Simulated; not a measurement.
# Na4Mg2Pb2, a composed functional: a self-consistent calculation at fixed positions

Program: an electronic-structure code (development build), plane waves with its own PAW datasets. The cell is a known structure type with other elements put in, at an estimated volume, with no exact symmetry. It was generated, and needn't be a real material.

## Input

Lengths are in Å, energies in eV and positions fractional. Keys for the starting density, mixing and convergence are left out.

```yaml
crystal:
  lattice:
    - [5.19538296, 0.00172338, 0.03675903]
    - [-2.59619845, 4.39856627, -0.06285159]
    - [0.07316576, -0.10221024, 10.1717956]
  atoms:
    - { symbol: Na, position: [0.329847, 0.64351, 0.56373] }
    - { symbol: Na, position: [0.641386, 0.360066, 0.092566] }
    - { symbol: Na, position: [0.295298, 0.680138, 0.95445] }
    - { symbol: Na, position: [0.698254, 0.27482, 0.416874] }
    - { symbol: Mg, position: [0.917932, 0.97302, 0.265458] }
    - { symbol: Mg, position: [0.995045, 0.949604, 0.746322] }
    - { symbol: Pb, position: [0.296318, 0.674061, 0.276056] }
    - { symbol: Pb, position: [0.60049, 0.199988, 0.711647] }
kpoints:
  mp_grid: { grid: [4, 4, 2], shift: [0.5, 0.5, 0.5] }
magnetization:
  spin_polarized: false
scf:
  occupations: { method: cold, width: 0.2124 }
  lower_state_search: "off"
hamiltonian:
  pseudopotentials: { kind: paw }
  xc: { exchange: slater, correlation: pbe }
basis:
  ecutwfc: 420
```

## Result

- Free energy: -32609.5392 eV per cell, -4076.1924 eV per atom (its zero depends on the PAW datasets)
- Energy extrapolated to zero smearing: -32609.5316 eV per cell
- Valence electrons: 84
- k-points at the start of the run: 16
- Spin: not polarised

Electrons near each atom are the smooth valence density's integral over a sphere (radii in Å: Na 1.40, Mg 1.40, Pb 1.40). The spheres may overlap, only waves up to 11 Å⁻¹ are summed, and the values aren't ionic charges.

| Atom | Electrons |
|---|---|
| Na 1 | 8.35 |
| Na 2 | 8.24 |
| Na 3 | 8.23 |
| Na 4 | 8.38 |
| Mg 5 | 8.84 |
| Mg 6 | 8.81 |
| Pb 7 | 12.16 |
| Pb 8 | 12.12 |

Long-wave Fourier components of the smooth valence density, as its integral over the cell times exp(-iG·r), in electrons:

| h k l | d, Å | Re | Im |
|---|---|---|---|
| 0 0 1 | 10.169 | -6.41 | -3.39 |
| 0 0 2 | 5.085 | -18.2 | -2.12 |
| 1 0 0 | 4.475 | -9.03 | -0.41 |
| 1 -1 0 | 4.472 | -17.1 | 2.71 |
| 0 1 0 | 4.399 | 0.38 | 2.76 |
| 1 -1 1 | 4.128 | 11.5 | -3.80 |
| 1 0 1 | 4.099 | 0.85 | -4.43 |
| 1 0 -1 | 4.093 | 0.98 | -0.25 |
| 0 1 -1 | 4.067 | -8.16 | -4.34 |
| 1 -1 -1 | 4.060 | -3.49 | -5.40 |
| 0 1 1 | 4.008 | 2.74 | 10.7 |
| 1 -1 2 | 3.396 | -18.2 | -0.33 |
| 0 0 3 | 3.390 | 12.9 | -1.22 |
| 1 0 2 | 3.363 | -9.55 | 1.69 |

This state isn't known to be the ground state.
